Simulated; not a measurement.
# Cr2Ce2Se4O2, PBE: a self-consistent calculation at fixed positions

Program: an electronic-structure code (development build), plane waves with its own PAW datasets. The cell is a known structure type with other elements put in, then strained and with its atoms displaced. It was generated, and needn't be a real material.

## Input

Lengths are in Å, energies in eV and positions fractional. Keys for the starting density, mixing and convergence are left out.

```yaml
crystal:
  lattice:
    - [0.019268, -0.075364, 3.684225]
    - [-0.01729, -8.084174, 0.161869]
    - [5.808556, -0.018076, 1.872079]
  atoms:
    - { symbol: Cr, position: [0.499409, 0.473307, 0.995131] }
    - { symbol: Cr, position: [0.021537, 0.997103, 0.995791] }
    - { symbol: Ce, position: [0.296175, 0.808063, 0.445332] }
    - { symbol: Ce, position: [0.741912, 0.196258, 0.523598] }
    - { symbol: Se, position: [0.520331, 0.796053, 0.901875] }
    - { symbol: Se, position: [0.483689, 0.201612, 0.079919] }
    - { symbol: O, position: [0.809026, 0.9488, 0.337404] }
    - { symbol: O, position: [0.152943, 0.066535, 0.678132] }
    - { symbol: Se, position: [0.869594, 0.53421, 0.27995] }
    - { symbol: Se, position: [0.161907, 0.468796, 0.722936] }
kpoints:
  mp_grid: { grid: [5, 3, 3], shift: [0.5, 0.0, 0.0] }
magnetization:
  spin_polarized: false
scf:
  occupations: { method: fermi_dirac }
  lower_state_search: "off"
hamiltonian:
  pseudopotentials: { kind: paw }
  xc: pbe
basis:
  ecutwfc: 420
```

## Result

- Free energy: -42927.8379 eV per cell, -4292.7838 eV per atom (its zero depends on the PAW datasets)
- Energy extrapolated to zero smearing: -42927.5144 eV per cell
- Valence electrons: 128
- k-points at the start of the run: 23
- Spin: not polarised

Electrons near each atom are the smooth valence density's integral over a sphere (radii in Å: Cr 1.40, Ce 1.40, Se 1.40, O 0.95). The spheres may overlap, only waves up to 11 Å⁻¹ are summed, and the values aren't ionic charges.

| Atom | Electrons |
|---|---|
| Cr 1 | 13.67 |
| Cr 2 | 13.77 |
| Ce 3 | 9.45 |
| Ce 4 | 9.46 |
| Se 5 | 15.17 |
| Se 6 | 15.31 |
| O 7 | 5.77 |
| O 8 | 5.73 |
| Se 9 | 15.17 |
| Se 10 | 15.20 |

Long-wave Fourier components of the smooth valence density, as its integral over the cell times exp(-iG·r), in electrons:

| h k l | d, Å | Re | Im |
|---|---|---|---|
| 0 1 0 | 8.079 | -2.72 | -2.22 |
| 0 0 1 | 5.799 | 21.1 | 0.72 |
| 0 1 -1 | 4.724 | 2.78 | -1.73 |
| 0 1 1 | 4.698 | 0.34 | -2.39 |
| 0 2 0 | 4.040 | 20.8 | 2.86 |
| 1 0 1 | 3.520 | -1.13 | -3.81 |
| 1 0 0 | 3.499 | -6.78 | -1.78 |
| 0 2 -1 | 3.324 | 12.7 | 3.13 |
| 0 2 1 | 3.305 | -5.06 | 3.28 |
| 1 1 1 | 3.272 | 8.87 | 3.20 |
| 1 1 0 | 3.259 | 3.16 | 1.35 |
| 1 -1 1 | 3.184 | -3.14 | -1.15 |
| 1 -1 0 | 3.164 | 2.53 | 0.07 |
| 0 0 2 | 2.899 | 10.4 | 4.42 |

This state isn't known to be the ground state.
